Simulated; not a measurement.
# Mg2Si2Ce, r2SCAN +U: a self-consistent calculation at fixed positions

Program: an electronic-structure code (development build), plane waves with its own PAW datasets. The cell is strained, with displaced atoms. It was generated, and needn't be a real material.

## Input

Lengths are in Å, energies in eV and positions fractional. Keys for the starting density, mixing and convergence are left out.

```yaml
crystal:
  lattice:
    - [4.277476, -0.018471, -0.00653]
    - [-0.018471, 4.295277, -0.000308]
    - [-0.008858, -0.000418, 5.81656]
  atoms:
    - { symbol: Mg, position: [0.01446, 0.472159, 0.49764] }
    - { symbol: Mg, position: [0.490473, 0.002803, 0.48538] }
    - { symbol: Si, position: [0.49186, 0.487803, 0.240236] }
    - { symbol: Si, position: [0.495338, 0.503269, 0.728003] }
    - { symbol: Ce, position: [0.001249, 0.988961, 0.988854] }
kpoints:
  mp_grid: { grid: [4, 4, 3], shift: [0.0, 0.5, 0.5] }
magnetization:
  spin_polarized: false
scf:
  occupations: { method: fermi_dirac, width: 0.0169 }
hamiltonian:
  pseudopotentials: { kind: paw }
  xc: r2scan
  hubbard:
    projectors: all-electron-ortho-atomic
    sites: [{ species: Ce, l: f, u_eff: 4.63 }]
basis:
  ecutwfc: 500
```

## Result

- Free energy: -11719.8929 eV per cell, -2343.9786 eV per atom (its zero depends on the PAW datasets)
- Energy extrapolated to zero smearing: -11719.8909 eV per cell
- Valence electrons: 40
- k-points at the start of the run: 24
- Spin: not polarised

Electrons near each atom are the smooth valence density's integral over a sphere (radii in Å: Mg 1.40, Si 1.40, Ce 1.40). The spheres may overlap, only waves up to 11 Å⁻¹ are summed, and the values aren't ionic charges.

| Atom | Electrons |
|---|---|
| Mg 1 | 9.24 |
| Mg 2 | 9.22 |
| Si 3 | 3.32 |
| Si 4 | 3.36 |
| Ce 5 | 9.18 |

Eigenvalues of the Hubbard occupation matrices (for one spin):

- Ce 5 4f: 0.00 0.00 0.00 0.01 0.01 0.01 0.45

Long-wave Fourier components of the smooth valence density, as its integral over the cell times exp(-iG·r), in electrons:

| h k l | d, Å | Re | Im |
|---|---|---|---|
| 0 0 1 | 5.816 | -9.02 | -0.34 |
| 0 1 0 | 4.295 | 2.82 | -1.20 |
| 1 0 0 | 4.277 | 2.69 | -1.49 |
| 0 1 -1 | 3.455 | 5.81 | 2.02 |
| 0 1 1 | 3.455 | 5.37 | 1.64 |
| 1 0 -1 | 3.451 | 5.74 | 0.13 |
| 1 0 1 | 3.441 | 5.55 | 2.08 |
| 1 -1 0 | 3.044 | -7.21 | 1.01 |
| 1 1 0 | 3.018 | -7.55 | -0.46 |
| 0 0 2 | 2.908 | 15.9 | 1.63 |
| 1 -1 -1 | 2.699 | 16.8 | -2.51 |
| 1 -1 1 | 2.695 | 16.7 | -0.58 |
| 1 1 -1 | 2.681 | 16.8 | 0.08 |
| 1 1 1 | 2.676 | 16.9 | 2.01 |

This state isn't known to be the ground state.
